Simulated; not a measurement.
# Zn8Se7N, r2SCAN: a self-consistent calculation at fixed positions

Program: an electronic-structure code (development build), plane waves with its own PAW datasets. The cell is a crystal's, with a point defect. It was generated, and needn't be a real material.

## Input

Lengths are in Å, energies in eV and positions fractional. Keys for the starting density, mixing and convergence are left out.

```yaml
crystal:
  lattice:
    - [0.0, 5.66537047, 5.66537047]
    - [5.66537047, 0.0, 5.66537047]
    - [5.66537047, 5.66537047, 0.0]
  atoms:
    - { symbol: Zn, position: [0.0, 0.0, 0.0] }
    - { symbol: Zn, position: [0.0, 0.0, 0.5] }
    - { symbol: Zn, position: [0.0, 0.5, 0.0] }
    - { symbol: Zn, position: [0.0, 0.5, 0.5] }
    - { symbol: Zn, position: [0.5, 0.0, 0.0] }
    - { symbol: Zn, position: [0.5, 0.0, 0.5] }
    - { symbol: Zn, position: [0.5, 0.5, 0.0] }
    - { symbol: Zn, position: [0.5, 0.5, 0.5] }
    - { symbol: Se, position: [0.125, 0.125, 0.125] }
    - { symbol: Se, position: [0.125, 0.125, 0.625] }
    - { symbol: Se, position: [0.125, 0.625, 0.125] }
    - { symbol: Se, position: [0.125, 0.625, 0.625] }
    - { symbol: Se, position: [0.625, 0.125, 0.125] }
    - { symbol: Se, position: [0.625, 0.125, 0.625] }
    - { symbol: Se, position: [0.625, 0.625, 0.125] }
    - { symbol: "N", position: [0.625, 0.625, 0.625], spin: 1.0 }
kpoints:
  mp_grid: { grid: [3, 3, 3], shift: [0.0, 0.0, 0.0] }
magnetization:
  spin_polarized: true
scf:
  occupations: { method: gaussian, width: 0.0142 }
hamiltonian:
  pseudopotentials: { kind: paw }
  xc: r2scan
basis:
  ecutwfc: 500
```

## Result

- Free energy: -65345.1873 eV per cell, -4084.0742 eV per atom (its zero depends on the PAW datasets)
- Energy extrapolated to zero smearing: -65345.1873 eV per cell
- Valence electrons: 213
- k-points at the start of the run: 14 (the crystal's symmetry wasn't imposed)
- Spin: collinear

Electrons near each atom are the smooth valence density's integral over a sphere (radii in Å: Zn 1.40, Se 1.40, N 1.02). The spheres may overlap, only waves up to 11 Å⁻¹ are summed, and the values aren't ionic charges. The spin moments are the program's own, from other spheres that don't overlap.

| Atom | Electrons | Spin moment, μB |
|---|---|---|
| Zn 1 | 11.25 | 0.00 |
| Zn 2 | 11.25 | 0.00 |
| Zn 3 | 11.25 | 0.00 |
| Zn 4 | 11.08 | 0.00 |
| Zn 5 | 11.25 | 0.00 |
| Zn 6 | 11.08 | 0.00 |
| Zn 7 | 11.08 | 0.00 |
| Zn 8 | 11.08 | 0.00 |
| Se 9 | 15.15 | 0.00 |
| Se 10 | 15.15 | 0.02 |
| Se 11 | 15.15 | 0.02 |
| Se 12 | 15.16 | 0.00 |
| Se 13 | 15.16 | 0.00 |
| Se 14 | 15.15 | 0.02 |
| Se 15 | 15.15 | 0.02 |
| N 16 | 4.38 | 0.81 |

Long-wave Fourier components of the smooth valence density, as its integral over the cell times exp(-iG·r), in electrons:

| h k l | d, Å | Re | Im |
|---|---|---|---|
| 0 0 1 | 6.542 | 7.01 | -6.99 |
| 0 1 0 | 6.542 | 7.01 | -6.99 |
| 1 0 0 | 6.542 | 7.01 | -6.99 |
| 1 1 1 | 6.542 | -7.01 | -6.99 |
| 0 1 1 | 5.665 | 0.00 | 9.51 |
| 1 0 1 | 5.665 | 0.00 | 9.64 |
| 1 1 0 | 5.665 | 0.00 | 9.64 |
| 0 1 -1 | 4.006 | -8.66 | 0.00 |
| 1 0 -1 | 4.006 | -8.60 | 0.00 |
| 1 1 2 | 4.006 | 8.60 | 0.00 |
| 1 -1 0 | 4.006 | -8.60 | 0.00 |
| 1 2 1 | 4.006 | 8.60 | 0.00 |
| 2 1 1 | 4.006 | 8.66 | 0.00 |
| 0 1 2 | 3.416 | -5.59 | -5.64 |

This state isn't known to be the ground state.
